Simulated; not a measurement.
# O8C2, a composed functional: a self-consistent calculation at fixed positions

Program: an electronic-structure code (development build), plane waves with its own PAW datasets. The cell is a known structure type with other elements put in, then strained and with its atoms displaced. It was generated, and needn't be a real material.

## Input

Lengths are in Å, energies in eV and positions fractional. Keys for the starting density, mixing and convergence are left out.

```yaml
crystal:
  lattice:
    - [4.589735, -8.7e-05, 0.000139]
    - [-2.294943, 3.974673, 8.3e-05]
    - [0.0002, -2.64956, 4.937426]
  atoms:
    - { symbol: O, position: [0.985835, 0.998039, 0.992737] }
    - { symbol: O, position: [0.516772, 0.006243, 0.505039] }
    - { symbol: C, position: [0.256207, 0.486758, 0.754454] }
    - { symbol: C, position: [0.750179, 0.536877, 0.278334] }
    - { symbol: O, position: [0.557154, 0.522719, 0.7501] }
    - { symbol: O, position: [0.207963, 0.734966, 0.702593] }
    - { symbol: O, position: [0.960465, 0.211397, 0.753706] }
    - { symbol: O, position: [0.468109, 0.482405, 0.251498] }
    - { symbol: O, position: [0.752149, 0.215947, 0.249423] }
    - { symbol: O, position: [0.045416, 0.770998, 0.262673] }
kpoints:
  mp_grid: { grid: [5, 5, 4], shift: [0.0, 0.0, 0.0] }
magnetization:
  spin_polarized: false
scf:
  occupations: { method: fermi_dirac }
  lower_state_search: "off"
hamiltonian:
  pseudopotentials: { kind: paw }
  xc: { exchange: { rpw86: 0.15, pbe: 0.85 }, correlation: vwn5 }
basis:
  ecutwfc: 420
```

## Result

- Free energy: -5098.6919 eV per cell, -509.8692 eV per atom (its zero depends on the PAW datasets)
- Energy extrapolated to zero smearing: -5098.6026 eV per cell
- Valence electrons: 56
- k-points at the start of the run: 51
- Spin: not polarised

Electrons near each atom are the smooth valence density's integral over a sphere (radii in Å: O 0.95, C 1.06). The spheres may overlap, only waves up to 11 Å⁻¹ are summed, and the values aren't ionic charges.

| Atom | Electrons |
|---|---|
| O 1 | 5.14 |
| O 2 | 5.14 |
| C 3 | 5.36 |
| C 4 | 6.00 |
| O 5 | 5.75 |
| O 6 | 5.62 |
| O 7 | 5.73 |
| O 8 | 5.98 |
| O 9 | 5.58 |
| O 10 | 5.82 |

Long-wave Fourier components of the smooth valence density, as its integral over the cell times exp(-iG·r), in electrons:

| h k l | d, Å | Re | Im |
|---|---|---|---|
| 0 0 1 | 4.938 | -2.33 | 0.15 |
| 1 -1 0 | 3.839 | 0.18 | 0.38 |
| 1 0 0 | 3.839 | 1.31 | 1.64 |
| 0 1 -1 | 3.839 | 0.83 | -1.17 |
| 1 -1 1 | 3.502 | -0.25 | 1.70 |
| 0 1 0 | 3.502 | -2.50 | 0.59 |
| 1 0 -1 | 3.502 | 0.01 | -0.40 |
| 1 0 1 | 2.710 | 14.2 | 2.02 |
| 1 -1 -1 | 2.709 | 17.6 | 0.52 |
| 0 1 -2 | 2.709 | 15.6 | 0.42 |
| 0 0 2 | 2.469 | -17.8 | -0.54 |
| 0 1 1 | 2.375 | 0.12 | -1.75 |
| 1 -1 2 | 2.375 | -0.25 | 3.15 |
| 1 0 -2 | 2.375 | 1.52 | -1.05 |

This state isn't known to be the ground state.
